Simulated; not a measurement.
# Li2GePd, PBE: a self-consistent calculation at fixed positions

Program: an electronic-structure code (development build), plane waves with its own PAW datasets. The cell is a known structure type with other elements put in, then strained and with its atoms displaced. It was generated, and needn't be a real material.

## Input

Lengths are in Å, energies in eV and positions fractional. Keys for the starting density, mixing and convergence are left out.

```yaml
crystal:
  lattice:
    - [-0.007217, 2.954808, 2.96123]
    - [2.981743, -0.007824, 2.961836]
    - [2.960867, 2.934538, 0.013053]
  atoms:
    - { symbol: Li, position: [0.221552, 0.260948, 0.277439] }
    - { symbol: Li, position: [0.55291, 0.486409, 0.491725] }
    - { symbol: Ge, position: [0.908367, 0.967841, 0.961739] }
    - { symbol: Pd, position: [0.724102, 0.637657, 0.847342] }
kpoints:
  mp_grid: { grid: [5, 5, 5], shift: [0.0, 0.5, 0.0] }
magnetization:
  spin_polarized: false
scf:
  occupations: { method: fermi_dirac }
  lower_state_search: "off"
hamiltonian:
  pseudopotentials: { kind: paw }
  xc: pbe
basis:
  ecutwfc: 420
```

## Result

- Free energy: -11677.7890 eV per cell, -2919.4472 eV per atom (its zero depends on the PAW datasets)
- Energy extrapolated to zero smearing: -11677.7668 eV per cell
- Valence electrons: 38
- k-points at the start of the run: 63
- Spin: not polarised

Electrons near each atom are the smooth valence density's integral over a sphere (radii in Å: Li 1.40, Ge 1.40, Pd 1.40). The spheres may overlap, only waves up to 11 Å⁻¹ are summed, and the values aren't ionic charges.

| Atom | Electrons |
|---|---|
| Li 1 | 3.22 |
| Li 2 | 3.49 |
| Ge 3 | 13.46 |
| Pd 4 | 17.64 |

Long-wave Fourier components of the smooth valence density, as the integral over the cell of the density times exp(-iG·r), in electrons:

| h k l | d, Å | Re | Im |
|---|---|---|---|
| 0 1 0 | 3.428 | -0.36 | 9.64 |
| 1 0 0 | 3.428 | 5.07 | 17.0 |
| 1 1 1 | 3.417 | 6.81 | -1.12 |
| 0 0 1 | 3.396 | 15.0 | 10.8 |
| 0 1 1 | 2.975 | -2.78 | 3.76 |
| 1 1 0 | 2.955 | -0.65 | -2.74 |
| 1 0 1 | 2.949 | -3.85 | 11.5 |
| 1 -1 0 | 2.104 | 16.7 | -1.59 |
| 1 2 1 | 2.101 | 10.1 | 13.1 |
| 2 1 1 | 2.092 | 9.78 | 10.1 |
| 1 0 -1 | 2.092 | 15.5 | 7.91 |
| 1 1 2 | 2.084 | 12.5 | 3.88 |
| 0 1 -1 | 2.083 | 12.4 | 7.44 |
| 0 2 1 | 1.798 | 8.76 | 0.67 |

This state isn't known to be the ground state.
